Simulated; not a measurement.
# Zr2S2, BLYP: a self-consistent calculation at fixed positions

Program: an electronic-structure code (development build), plane waves with its own PAW datasets. The cell matches entry 9008959 of the Crystallography Open Database, at 0.999 times its volume per atom.

## Input

Lengths are in Å, energies in eV and positions fractional. Keys for the starting density, mixing and convergence are left out.

```yaml
crystal:
  lattice:
    - [3.548423, 0.0, 0.0]
    - [0.0, 3.548423, 0.0]
    - [0.0, 0.0, 6.307197]
  atoms:
    - { symbol: Zr, position: [0.0, 0.5, 0.19] }
    - { symbol: Zr, position: [0.5, 0.0, 0.81] }
    - { symbol: S, position: [0.0, 0.5, 0.69] }
    - { symbol: S, position: [0.5, 0.0, 0.31] }
kpoints:
  mp_grid: { grid: [5, 5, 3], shift: [0.5, 0.5, 0.5] }
magnetization:
  spin_polarized: false
scf:
  occupations: { method: fermi_dirac }
  lower_state_search: "off"
hamiltonian:
  pseudopotentials: { kind: paw }
  xc: blyp
basis:
  ecutwfc: 420
```

## Result

- Free energy: -10211.6959 eV per cell, -2552.9240 eV per atom (its zero depends on the PAW datasets)
- Energy extrapolated to zero smearing: -10211.6752 eV per cell
- Valence electrons: 36
- k-points at the start of the run: 12
- Spin: not polarised

Electrons near each atom are the smooth valence density's integral over a sphere (radii in Å: Zr 1.40, S 1.32). The spheres may overlap, only waves up to 11 Å⁻¹ are summed, and the values aren't ionic charges.

| Atom | Electrons |
|---|---|
| Zr 1 | 10.02 |
| Zr 2 | 10.02 |
| S 3 | 5.52 |
| S 4 | 5.52 |

Long-wave Fourier components of the smooth valence density, as its integral over the cell times exp(-iG·r), in electrons:

| h k l | d, Å | Re | Im |
|---|---|---|---|
| 0 0 1 | 6.307 | 3.71 | 0.00 |
| 0 0 2 | 3.154 | -13.2 | 0.00 |
| 0 1 1 | 3.093 | 0.00 | 6.13 |
| 0 1 -1 | 3.093 | 0.00 | -6.13 |
| 1 0 1 | 3.093 | 0.00 | -6.13 |
| 1 0 -1 | 3.093 | 0.00 | 6.13 |
| 1 1 0 | 2.509 | -12.9 | 0.00 |
| 1 -1 0 | 2.509 | -12.9 | 0.00 |
| 0 1 2 | 2.357 | 0.00 | 7.99 |
| 0 1 -2 | 2.357 | 0.00 | -7.99 |
| 1 0 2 | 2.357 | 0.00 | -7.99 |
| 1 0 -2 | 2.357 | 0.00 | 7.99 |
| 1 1 1 | 2.331 | -1.91 | 0.00 |
| 1 1 -1 | 2.331 | -1.91 | 0.00 |

This state isn't known to be the ground state.
